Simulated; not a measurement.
# CeIn5Co, r2SCAN: a self-consistent calculation at fixed positions

Program: an electronic-structure code (development build), plane waves with its own PAW datasets. The cell matches entry 1524640 of the Crystallography Open Database, at 1.034 times its volume per atom.

## Input

Lengths are in Å, energies in eV and positions fractional. Keys for the starting density, mixing and convergence are left out.

```yaml
crystal:
  lattice:
    - [4.65329405, 0.0, 0.0]
    - [0.0, 4.65329405, 0.0]
    - [0.0, 0.0, 7.62569814]
  atoms:
    - { symbol: Ce, position: [0.0, 0.0, 0.0], spin: 1.0 }
    - { symbol: In, position: [0.0, 0.5, 0.3103] }
    - { symbol: In, position: [0.5, 0.0, 0.3103] }
    - { symbol: In, position: [0.0, 0.5, 0.6897] }
    - { symbol: In, position: [0.5, 0.0, 0.6897] }
    - { symbol: Co, position: [0.0, 0.0, 0.5], spin: 3.0 }
    - { symbol: In, position: [0.5, 0.5, 0.0] }
kpoints:
  mp_grid: { grid: [4, 4, 3], shift: [0.0, 0.0, 0.5] }
magnetization:
  spin_polarized: true
scf:
  occupations: { method: fermi_dirac, width: 0.0817 }
hamiltonian:
  pseudopotentials: { kind: paw }
  xc: r2scan
basis:
  ecutwfc: 500
```

## Result

- Free energy: -39782.5498 eV per cell, -5683.2214 eV per atom (its zero depends on the PAW datasets)
- Energy extrapolated to zero smearing: -39782.4966 eV per cell
- Valence electrons: 94
- k-points at the start of the run: 12
- Spin: collinear
- Total spin moment of the cell: about 0.4 μB

Electrons near each atom are the smooth valence density's integral over a sphere (radii in Å: Ce 1.40, In 1.40, Co 1.39). The spheres may overlap, only waves up to 11 Å⁻¹ are summed, and the values aren't ionic charges. The spin moments are the program's own, from other spheres that don't overlap.

| Atom | Electrons | Spin moment, μB |
|---|---|---|
| Ce 1 | 9.36 | 0.95 |
| In 2 | 11.51 | 0.02 |
| In 3 | 11.51 | 0.02 |
| In 4 | 11.51 | 0.02 |
| In 5 | 11.51 | 0.02 |
| Co 6 | 16.55 | -0.91 |
| In 7 | 11.50 | 0.03 |

Long-wave Fourier components of the smooth valence density, as its integral over the cell times exp(-iG·r), in electrons:

| h k l | d, Å | Re | Im |
|---|---|---|---|
| 0 0 1 | 7.626 | -11.6 | 0.00 |
| 0 1 0 | 4.653 | 12.6 | 0.00 |
| 1 0 0 | 4.653 | 12.6 | 0.00 |
| 0 1 1 | 3.972 | -16.9 | 0.00 |
| 0 1 -1 | 3.972 | -16.9 | 0.00 |
| 1 0 1 | 3.972 | -16.9 | 0.00 |
| 1 0 -1 | 3.972 | -16.9 | 0.00 |
| 0 0 2 | 3.813 | 3.22 | 0.00 |
| 1 1 0 | 3.290 | -6.12 | 0.00 |
| 1 -1 0 | 3.290 | -6.12 | 0.00 |
| 1 1 1 | 3.021 | 10.7 | 0.00 |
| 1 1 -1 | 3.021 | 10.7 | 0.00 |
| 1 -1 1 | 3.021 | 10.7 | 0.00 |
| 1 -1 -1 | 3.021 | 10.7 | 0.00 |

This state isn't known to be the ground state. An open f shell has many self-consistent states, and a run often ends in a higher one.
